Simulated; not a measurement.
# Se2Cu3Cl2O6, PBE: a self-consistent calculation at fixed positions

Program: an electronic-structure code (development build), plane waves with its own PAW datasets. The cell is strained, with displaced atoms. It was generated, and needn't be a real material.

## Input

Lengths are in Å, energies in eV and positions fractional. Keys for the starting density, mixing and convergence are left out.

```yaml
crystal:
  lattice:
    - [4.370152, 2.888432, 0.23828]
    - [4.603792, -3.224185, 0.037305]
    - [2.415088, -0.328545, -6.937252]
  atoms:
    - { symbol: Se, position: [0.843965, 0.838186, 0.740401] }
    - { symbol: Se, position: [0.156607, 0.162468, 0.261989] }
    - { symbol: Cu, position: [3.1e-05, 0.000808, 0.002356] }
    - { symbol: Cu, position: [0.433435, 0.430031, 0.820155] }
    - { symbol: Cu, position: [0.570218, 0.563917, 0.183649] }
    - { symbol: Cl, position: [0.28952, 0.287593, 0.630797] }
    - { symbol: Cl, position: [0.71328, 0.709281, 0.373979] }
    - { symbol: O, position: [0.724287, 0.107852, 0.853169] }
    - { symbol: O, position: [0.890156, 0.27365, 0.148284] }
    - { symbol: O, position: [0.273352, 0.884041, 0.15212] }
    - { symbol: O, position: [0.115258, 0.72537, 0.853973] }
    - { symbol: O, position: [0.357749, 0.35041, 0.130903] }
    - { symbol: O, position: [0.655312, 0.641254, 0.86315] }
kpoints:
  mp_grid: { grid: [4, 4, 3], shift: [0.0, 0.0, 0.0] }
magnetization:
  spin_polarized: false
scf:
  occupations: { method: fermi_dirac }
  lower_state_search: "off"
hamiltonian:
  pseudopotentials: { kind: paw }
  xc: pbe
basis:
  ecutwfc: 420
```

## Result

- Free energy: -36369.1173 eV per cell, -2797.6244 eV per atom (its zero depends on the PAW datasets)
- Energy extrapolated to zero smearing: -36369.0425 eV per cell
- Valence electrons: 139
- k-points at the start of the run: 26
- Spin: not polarised

Electrons near each atom are the smooth valence density's integral over a sphere (radii in Å: Se 1.40, Cu 1.40, Cl 1.28, O 0.95). The spheres may overlap, only waves up to 11 Å⁻¹ are summed, and the values aren't ionic charges.

| Atom | Electrons |
|---|---|
| Se 1 | 16.84 |
| Se 2 | 16.76 |
| Cu 3 | 19.49 |
| Cu 4 | 19.08 |
| Cu 5 | 19.03 |
| Cl 6 | 6.25 |
| Cl 7 | 6.24 |
| O 8 | 5.79 |
| O 9 | 5.93 |
| O 10 | 5.76 |
| O 11 | 5.89 |
| O 12 | 5.74 |
| O 13 | 5.76 |

Long-wave Fourier components of the smooth valence density, as the integral over the cell of the density times exp(-iG·r), in electrons:

| h k l | d, Å | Re | Im |
|---|---|---|---|
| 0 0 1 | 6.996 | 43.3 | -0.31 |
| 0 1 0 | 5.084 | -2.68 | -0.68 |
| 1 0 0 | 4.847 | -1.59 | 0.45 |
| 0 1 1 | 4.663 | -7.07 | -0.51 |
| 1 1 0 | 4.279 | 26.3 | 0.26 |
| 1 1 1 | 4.254 | -18.5 | -0.02 |
| 1 0 1 | 4.213 | -6.33 | -0.17 |
| 1 0 -1 | 3.789 | 14.5 | 0.34 |
| 0 1 -1 | 3.720 | 14.7 | -0.53 |
| 0 0 2 | 3.498 | -34.6 | 0.47 |
| 0 1 2 | 3.259 | 14.1 | -0.72 |
| 1 1 -1 | 3.247 | 81.5 | 1.56 |
| 1 1 2 | 3.215 | -7.72 | 0.09 |
| 1 -1 0 | 3.044 | 67.6 | -1.29 |

This state isn't known to be the ground state.
